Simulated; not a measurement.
# S2NaCs2, a composed functional: a self-consistent calculation at fixed positions

Program: an electronic-structure code (development build), plane waves with its own PAW datasets. The cell is a crystal's, with a point defect. It was generated, and needn't be a real material.

## Input

Lengths are in Å, energies in eV and positions fractional. Keys for the starting density, mixing and convergence are left out.

```yaml
crystal:
  lattice:
    - [4.786554, -0.14845, 0.101519]
    - [-0.14845, 4.698369, 0.017854]
    - [0.165429, 0.029093, 7.478134]
  atoms:
    - { symbol: S, position: [0.276229, 0.253432, 0.184398] }
    - { symbol: S, position: [0.773106, 0.778908, 0.77735] }
    - { symbol: Na, position: [0.289232, 0.724401, 0.981732] }
    - { symbol: Cs, position: [0.230194, 0.264588, 0.650499] }
    - { symbol: Cs, position: [0.74026, 0.734837, 0.34842] }
kpoints:
  mp_grid: { grid: [2, 2, 2], shift: [0, 0, 0] }
magnetization:
  spin_polarized: false
scf:
  occupations: { method: fermi_dirac }
hamiltonian:
  pseudopotentials: { kind: paw }
  xc:
    exchange: pbe
    correlation: pbe
    exx: [{ coeff: 0.162, omega: 0.421 }, { coeff: 0.116 }]
basis:
  ecutwfc: 420
```

## Result

The hybrid ran on the mesh above. Its free energy and density were then corrected to a 4×4×3 mesh, by adding the change that a PBE run showed between the two meshes.

- Free energy: -14641.8192 eV per cell, -2928.3638 eV per atom (its zero depends on the PAW datasets)
- Valence electrons: 39
- k-points at the start of the run: 8
- Spin: not polarised

Electrons near each atom are the smooth valence density's integral over a sphere (radii in Å: S 1.32, Na 1.40, Cs 1.40). The spheres may overlap, only waves up to 11 Å⁻¹ are summed, and the values aren't ionic charges.

| Atom | Electrons |
|---|---|
| S 1 | 5.16 |
| S 2 | 5.19 |
| Na 3 | 8.32 |
| Cs 4 | 6.71 |
| Cs 5 | 6.71 |

Long-wave Fourier components of the smooth valence density, as its integral over the cell times exp(-iG·r), in electrons:

| h k l | d, Å | Re | Im |
|---|---|---|---|
| 0 0 1 | 7.473 | 3.00 | 1.31 |
| 1 0 0 | 4.776 | -1.63 | -7.39 |
| 0 1 0 | 4.691 | -1.54 | 7.50 |
| 1 0 1 | 4.106 | -1.19 | -6.31 |
| 0 1 1 | 3.991 | -1.32 | 6.94 |
| 0 1 -1 | 3.956 | 0.19 | 5.62 |
| 1 0 -1 | 3.947 | -2.98 | -9.52 |
| 0 0 2 | 3.736 | -1.70 | 0.16 |
| 1 -1 0 | 3.457 | 7.83 | 3.13 |
| 1 1 0 | 3.246 | -5.98 | 0.34 |
| 1 -1 1 | 3.167 | -9.94 | 1.62 |
| 1 -1 -1 | 3.109 | -6.97 | 2.75 |
| 1 1 1 | 3.018 | 8.08 | 0.74 |
| 1 0 2 | 3.007 | -8.63 | -7.45 |

This state isn't known to be the ground state.
